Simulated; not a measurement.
# NdRu2, PBE with spin-orbit coupling: a self-consistent calculation at fixed positions

Program: an electronic-structure code (development build), plane waves with its own PAW datasets. The cell is a known structure type with other elements put in, at an estimated volume. It was generated, and needn't be a real material.

## Input

Lengths are in Å, energies in eV and positions fractional. Keys for the starting density, mixing and convergence are left out.

```yaml
crystal:
  lattice:
    - [0.0, 0.0, 4.2551716]
    - [3.06818345, 0.0, 0.0]
    - [1.53409223, 4.58069355, -2.1275858]
  atoms:
    - { symbol: Nd, position: [0.0, 0.0, 0.0], spin: 3, spin_axis: [0.29063, 0.8678, -0.40306] }
    - { symbol: Ru, position: [0.334, 0.666, 0.668], spin: -2, spin_axis: [0.29063, 0.8678, -0.40306] }
    - { symbol: Ru, position: [0.666, 0.334, 0.332], spin: 2, spin_axis: [0.29063, 0.8678, -0.40306] }
kpoints:
  mp_grid: { grid: [5, 6, 4], shift: [0.0, 0.0, 0.5] }
magnetization:
  noncollinear: true
  spin_orbit: true
scf:
  occupations: { method: fermi_dirac }
hamiltonian:
  pseudopotentials: { kind: paw_fr }
  xc: pbe
basis:
  ecutwfc: 420
```

## Result

- Free energy: -19097.4979 eV per cell, -6365.8326 eV per atom (its zero depends on the PAW datasets)
- Energy extrapolated to zero smearing: -19097.3763 eV per cell
- Valence electrons: 46
- k-points at the start of the run: 120
- Spin: spinor wavefunctions
- Total spin moment of the cell: about (1.8, 0.0, -0.1) μB

Electrons near each atom are the smooth valence density's integral over a sphere (radii in Å: Nd 1.40, Ru 1.40). The spheres may overlap, only waves up to 11 Å⁻¹ are summed, and the values aren't ionic charges. The spin moments are the program's own, under a smooth weight round each atom that overlaps its neighbours', so an atom can show some of a neighbour's spin and they needn't add up to the total.

| Atom | Electrons | Spin moment (x, y, z), μB |
|---|---|---|
| Nd 1 | 11.76 | 2.77, -0.03, -0.09 |
| Ru 2 | 14.88 | -0.57, 0.01, 0.02 |
| Ru 3 | 14.88 | -0.57, 0.01, 0.02 |

Long-wave Fourier components of the smooth valence density, as its integral over the cell times exp(-iG·r), in electrons:

| h k l | d, Å | Re | Im |
|---|---|---|---|
| 0 0 1 | 4.581 | -2.76 | 0.00 |
| 1 0 0 | 3.859 | -3.19 | 0.00 |
| 1 0 -1 | 3.859 | -3.19 | 0.00 |
| 0 1 1 | 2.909 | -3.15 | 0.00 |
| 0 1 0 | 2.909 | -3.15 | 0.00 |
| 1 1 0 | 2.489 | 20.7 | 0.00 |
| 1 -1 -1 | 2.489 | 20.7 | 0.00 |
| 1 0 1 | 2.481 | 20.6 | 0.00 |
| 1 0 -2 | 2.481 | 20.6 | 0.00 |
| 0 0 2 | 2.290 | -3.03 | 0.00 |
| 1 1 1 | 2.187 | -2.62 | 0.00 |
| 1 -1 -2 | 2.187 | -2.62 | 0.00 |
| 1 1 -1 | 2.187 | -2.62 | 0.00 |
| 1 -1 0 | 2.187 | -2.62 | 0.00 |

This state isn't known to be the ground state. An open f shell has many self-consistent states, and a run often ends in a higher one.
